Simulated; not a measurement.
# Nd2Sb4Cu2Au, r2SCAN: a self-consistent calculation at fixed positions

Program: an electronic-structure code (development build), plane waves with its own PAW datasets. The cell is a crystal's, with a point defect. It was generated, and needn't be a real material.

## Input

Lengths are in Å, energies in eV and positions fractional. Keys for the starting density, mixing and convergence are left out.

```yaml
crystal:
  lattice:
    - [4.420692, -0.026162, 0.066658]
    - [-0.026162, 4.449878, 0.018512]
    - [0.156443, 0.043447, 10.226055]
  atoms:
    - { symbol: Nd, position: [0.253297, 0.255745, 0.258884] }
    - { symbol: Nd, position: [0.748194, 0.748527, 0.754195] }
    - { symbol: Sb, position: [0.265866, 0.220746, 0.651408] }
    - { symbol: Sb, position: [0.727343, 0.752291, 0.349317] }
    - { symbol: Sb, position: [0.734876, 0.249678, 0.495057] }
    - { symbol: Sb, position: [0.245953, 0.719629, 0.506021] }
    - { symbol: Cu, position: [0.745603, 0.228855, 0.001096] }
    - { symbol: Cu, position: [0.246724, 0.749886, 0.008692] }
    - { symbol: Au, position: [0.322189, 0.263991, 0.876683] }
kpoints:
  mp_grid: { grid: [4, 4, 2], shift: [0.0, 0.0, 0.0] }
magnetization:
  spin_polarized: false
scf:
  occupations: { method: fermi_dirac }
  lower_state_search: standard
hamiltonian:
  pseudopotentials: { kind: paw }
  xc: r2scan
basis:
  ecutwfc: 500
```

## Result

- Free energy: -67102.2635 eV per cell, -7455.8071 eV per atom (its zero depends on the PAW datasets)
- Energy extrapolated to zero smearing: -67101.8871 eV per cell
- Valence electrons: 145
- k-points at the start of the run: 20
- Spin: not polarised

Electrons near each atom are the smooth valence density's integral over a sphere (radii in Å: Nd 1.40, Sb 1.40, Cu 1.40, Au 1.40). The spheres may overlap, only waves up to 11 Å⁻¹ are summed, and the values aren't ionic charges.

| Atom | Electrons |
|---|---|
| Nd 1 | 11.54 |
| Nd 2 | 11.55 |
| Sb 3 | 13.73 |
| Sb 4 | 13.46 |
| Sb 5 | 13.54 |
| Sb 6 | 13.54 |
| Cu 7 | 18.47 |
| Cu 8 | 18.31 |
| Au 9 | 18.24 |

Long-wave Fourier components of the smooth valence density, as its integral over the cell times exp(-iG·r), in electrons:

| h k l | d, Å | Re | Im |
|---|---|---|---|
| 0 0 1 | 10.222 | 4.76 | 11.7 |
| 0 0 2 | 5.111 | 30.4 | 15.4 |
| 0 1 0 | 4.449 | 0.55 | -14.9 |
| 1 0 0 | 4.419 | -10.6 | -13.6 |
| 1 0 1 | 4.102 | 6.61 | -12.5 |
| 0 1 1 | 4.093 | 12.1 | -8.61 |
| 0 1 -1 | 4.067 | -7.98 | -10.1 |
| 1 0 -1 | 4.012 | -11.4 | -4.48 |
| 0 0 3 | 3.407 | 21.8 | 6.59 |
| 1 0 2 | 3.394 | -8.75 | -6.39 |
| 0 1 2 | 3.370 | -2.16 | -3.08 |
| 0 1 -2 | 3.342 | 1.84 | 2.17 |
| 1 0 -2 | 3.294 | 8.91 | 5.94 |
| 1 -1 0 | 3.154 | -4.74 | -3.44 |

This state isn't known to be the ground state.
